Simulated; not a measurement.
# Si4Ni4Ce2, PBE: a self-consistent calculation at fixed positions

Program: an electronic-structure code (development build), plane waves with its own PAW datasets. The cell matches entry 1540265 of the Crystallography Open Database, at 1.024 times its volume per atom.

## Input

Lengths are in Å, energies in eV and positions fractional. Keys for the starting density, mixing and convergence are left out.

```yaml
crystal:
  lattice:
    - [0.0, 4.06757564, 0.0]
    - [2.03378782, -2.03378782, 4.82867096]
    - [-4.06757564, 0.0, 9.65734192]
  atoms:
    - { symbol: Si, position: [0.1855, 0.371, 0.1855] }
    - { symbol: Si, position: [0.6855, 0.371, 0.6855] }
    - { symbol: Si, position: [0.3145, 0.629, 0.3145] }
    - { symbol: Si, position: [0.8145, 0.629, 0.8145] }
    - { symbol: Ni, position: [0.125, 0.25, 0.625] }
    - { symbol: Ni, position: [0.625, 0.25, 0.125] }
    - { symbol: Ni, position: [0.375, 0.75, 0.875] }
    - { symbol: Ni, position: [0.875, 0.75, 0.375] }
    - { symbol: Ce, position: [0.0, 0.0, 0.0] }
    - { symbol: Ce, position: [0.5, 0.0, 0.5] }
kpoints:
  mp_grid: { grid: [5, 5, 3], shift: [0.0, 0.5, 0.0] }
magnetization:
  spin_polarized: true
scf:
  occupations: { method: fermi_dirac }
hamiltonian:
  pseudopotentials: { kind: paw }
  xc: pbe
basis:
  ecutwfc: 420
```

## Result

- Free energy: -39061.5222 eV per cell, -3906.1522 eV per atom (its zero depends on the PAW datasets)
- Energy extrapolated to zero smearing: -39061.3024 eV per cell
- Valence electrons: 112
- k-points at the start of the run: 24
- Spin: collinear, with every site's spin moment under 0.01 μB

Electrons near each atom are the smooth valence density's integral over a sphere (radii in Å: Si 1.40, Ni 1.38, Ce 1.40). The spheres may overlap, only waves up to 11 Å⁻¹ are summed, and the values aren't ionic charges.

| Atom | Electrons |
|---|---|
| Si 1 | 3.61 |
| Si 2 | 3.61 |
| Si 3 | 3.61 |
| Si 4 | 3.61 |
| Ni 5 | 17.88 |
| Ni 6 | 17.88 |
| Ni 7 | 17.88 |
| Ni 8 | 17.88 |
| Ce 9 | 9.36 |
| Ce 10 | 9.36 |

Long-wave Fourier components of the smooth valence density, as its integral over the cell times exp(-iG·r), in electrons:

| h k l | d, Å | Re | Im |
|---|---|---|---|
| 0 1 2 | 4.829 | -48.5 | 0.00 |
| 0 1 0 | 3.749 | 7.60 | 0.00 |
| 1 0 1 | 3.749 | 7.60 | 0.00 |
| 1 -1 -1 | 3.749 | 7.60 | 0.00 |
| 0 0 2 | 3.749 | 7.60 | 0.00 |
| 1 0 -1 | 2.876 | -41.3 | 0.00 |
| 1 -1 1 | 2.876 | -41.3 | 0.00 |
| 0 2 2 | 2.524 | 8.05 | 0.00 |
| 1 1 3 | 2.524 | 8.05 | 0.00 |
| 1 -2 -3 | 2.524 | 8.05 | 0.00 |
| 0 1 4 | 2.524 | 8.06 | 0.00 |
| 1 1 1 | 2.471 | 54.7 | 0.00 |
| 1 -2 -1 | 2.471 | 54.7 | 0.00 |
| 1 -1 -3 | 2.471 | 54.7 | 0.00 |

This state isn't known to be the ground state. An open f shell has many self-consistent states, and a run often ends in a higher one.
